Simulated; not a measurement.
# In4Sb4, r2SCAN: a self-consistent calculation at fixed positions

Program: an electronic-structure code (development build), plane waves with its own PAW datasets. The cell is strained, with displaced atoms. It was generated, and needn't be a real material.

## Input

Lengths are in Å, energies in eV and positions fractional. Keys for the starting density, mixing and convergence are left out.

```yaml
crystal:
  lattice:
    - [5.578286, 2.894116, -0.091747]
    - [-0.089264, 5.863665, 3.016563]
    - [-0.097252, -0.005561, 6.043715]
  atoms:
    - { symbol: In, position: [0.957416, 0.995692, 0.00858] }
    - { symbol: In, position: [0.998919, 0.991971, 0.502539] }
    - { symbol: In, position: [0.001034, 0.457287, 0.286148] }
    - { symbol: In, position: [0.986826, 0.553099, 0.749377] }
    - { symbol: Sb, position: [0.472707, 0.276731, 0.962209] }
    - { symbol: Sb, position: [0.492856, 0.268461, 0.465224] }
    - { symbol: Sb, position: [0.481397, 0.758841, 0.201887] }
    - { symbol: Sb, position: [0.490338, 0.771499, 0.733705] }
kpoints:
  mp_grid: { grid: [3, 4, 4], shift: [0.5, 0.5, 0.5] }
magnetization:
  spin_polarized: false
scf:
  occupations: { method: gaussian, width: 0.0458 }
  lower_state_search: "off"
hamiltonian:
  pseudopotentials: { kind: paw }
  xc: r2scan
basis:
  ecutwfc: 500
```

## Result

- Free energy: -48441.9424 eV per cell, -6055.2428 eV per atom (its zero depends on the PAW datasets)
- Energy extrapolated to zero smearing: -48441.9404 eV per cell
- Valence electrons: 112
- k-points at the start of the run: 24
- Spin: not polarised

Electrons near each atom are the smooth valence density's integral over a sphere (radii in Å: In 1.40, Sb 1.40). The spheres may overlap, only waves up to 11 Å⁻¹ are summed, and the values aren't ionic charges.

| Atom | Electrons |
|---|---|
| In 1 | 11.48 |
| In 2 | 11.66 |
| In 3 | 11.56 |
| In 4 | 11.60 |
| Sb 5 | 13.19 |
| Sb 6 | 13.20 |
| Sb 7 | 13.18 |
| Sb 8 | 13.21 |

Long-wave Fourier components of the smooth valence density, as its integral over the cell times exp(-iG·r), in electrons:

| h k l | d, Å | Re | Im |
|---|---|---|---|
| 1 0 0 | 5.596 | -6.93 | -1.16 |
| 0 1 1 | 5.260 | -4.67 | 3.29 |
| 0 1 0 | 5.226 | -0.19 | 1.61 |
| 0 0 1 | 5.201 | -0.14 | 0.56 |
| 1 1 0 | 5.166 | 0.88 | 3.55 |
| 1 0 -1 | 4.408 | -3.69 | 1.63 |
| 1 1 1 | 4.286 | -3.31 | -1.69 |
| 1 -1 -1 | 3.498 | -2.62 | 4.24 |
| 1 0 1 | 3.403 | -4.80 | -0.04 |
| 1 1 -1 | 3.254 | 4.74 | 2.39 |
| 1 2 1 | 3.232 | 10.4 | 1.22 |
| 1 -1 0 | 3.168 | 1.92 | 0.79 |
| 2 1 0 | 3.128 | -0.99 | 4.02 |
| 0 2 1 | 3.035 | 3.93 | -1.18 |

This state isn't known to be the ground state.
